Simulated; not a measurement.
# CrF3K, PBE with spin-orbit coupling: a self-consistent calculation at fixed positions

Program: an electronic-structure code (development build), plane waves with its own PAW datasets. The cell is a known structure type with other elements put in, at an estimated volume. It was generated, and needn't be a real material.

## Input

Lengths are in Å, energies in eV and positions fractional. Keys for the starting density, mixing and convergence are left out.

```yaml
crystal:
  lattice:
    - [4.100471, 0.0, 0.0]
    - [0.0, 4.100471, 0.0]
    - [0.0, 0.0, 4.100471]
  atoms:
    - { symbol: Cr, position: [0.5, 0.5, 0.5], spin: 3, spin_axis: [-0.88117, -0.20428, -0.4264] }
    - { symbol: F, position: [0.5, 0.5, 0.0] }
    - { symbol: F, position: [0.0, 0.5, 0.5] }
    - { symbol: F, position: [0.5, 0.0, 0.5] }
    - { symbol: K, position: [0.0, 0.0, 0.0] }
kpoints:
  mp_grid: { grid: [5, 5, 5], shift: [0.5, 0.5, 0.5] }
magnetization:
  noncollinear: true
  spin_orbit: true
scf:
  occupations: { method: gaussian, width: 0.2727 }
hamiltonian:
  pseudopotentials: { kind: paw_fr }
  xc: pbe
basis:
  ecutwfc: 420
```

## Result

- Free energy: -7344.8185 eV per cell, -1468.9637 eV per atom (its zero depends on the PAW datasets)
- Energy extrapolated to zero smearing: -7344.8069 eV per cell
- Valence electrons: 44
- k-points at the start of the run: 63
- Spin: spinor wavefunctions
- Total spin moment of the cell: about (-3.5, -0.8, -1.7) μB

Electrons near each atom are the smooth valence density's integral over a sphere (radii in Å: Cr 1.40, F 0.96, K 1.40). The spheres may overlap, only waves up to 11 Å⁻¹ are summed, and the values aren't ionic charges. The spin moments are the program's own, under a smooth weight round each atom that overlaps its neighbours', so an atom can show some of a neighbour's spin and they needn't add up to the total.

| Atom | Electrons | Spin moment (x, y, z), μB |
|---|---|---|
| Cr 1 | 13.51 | -2.98, -0.69, -1.44 |
| F 2 | 6.73 | -0.27, -0.06, -0.13 |
| F 3 | 6.73 | -0.27, -0.06, -0.13 |
| F 4 | 6.73 | -0.27, -0.06, -0.13 |
| K 5 | 7.84 | 0.00, 0.00, 0.00 |

Long-wave Fourier components of the smooth valence density, as its integral over the cell times exp(-iG·r), in electrons:

| h k l | d, Å | Re | Im |
|---|---|---|---|
| 0 0 1 | 4.101 | -10.9 | 0.00 |
| 0 1 0 | 4.101 | -10.9 | 0.00 |
| 1 0 0 | 4.101 | -10.9 | 0.00 |
| 0 1 1 | 2.900 | 8.68 | 0.00 |
| 0 1 -1 | 2.900 | 8.68 | 0.00 |
| 1 0 1 | 2.900 | 8.68 | 0.00 |
| 1 0 -1 | 2.900 | 8.68 | 0.00 |
| 1 1 0 | 2.900 | 8.68 | 0.00 |
| 1 -1 0 | 2.900 | 8.68 | 0.00 |
| 1 1 1 | 2.367 | 10.0 | 0.00 |
| 1 1 -1 | 2.367 | 10.0 | 0.00 |
| 1 -1 1 | 2.367 | 10.0 | 0.00 |
| 1 -1 -1 | 2.367 | 10.0 | 0.00 |
| 0 0 2 | 2.050 | 22.3 | 0.00 |

This state isn't known to be the ground state.
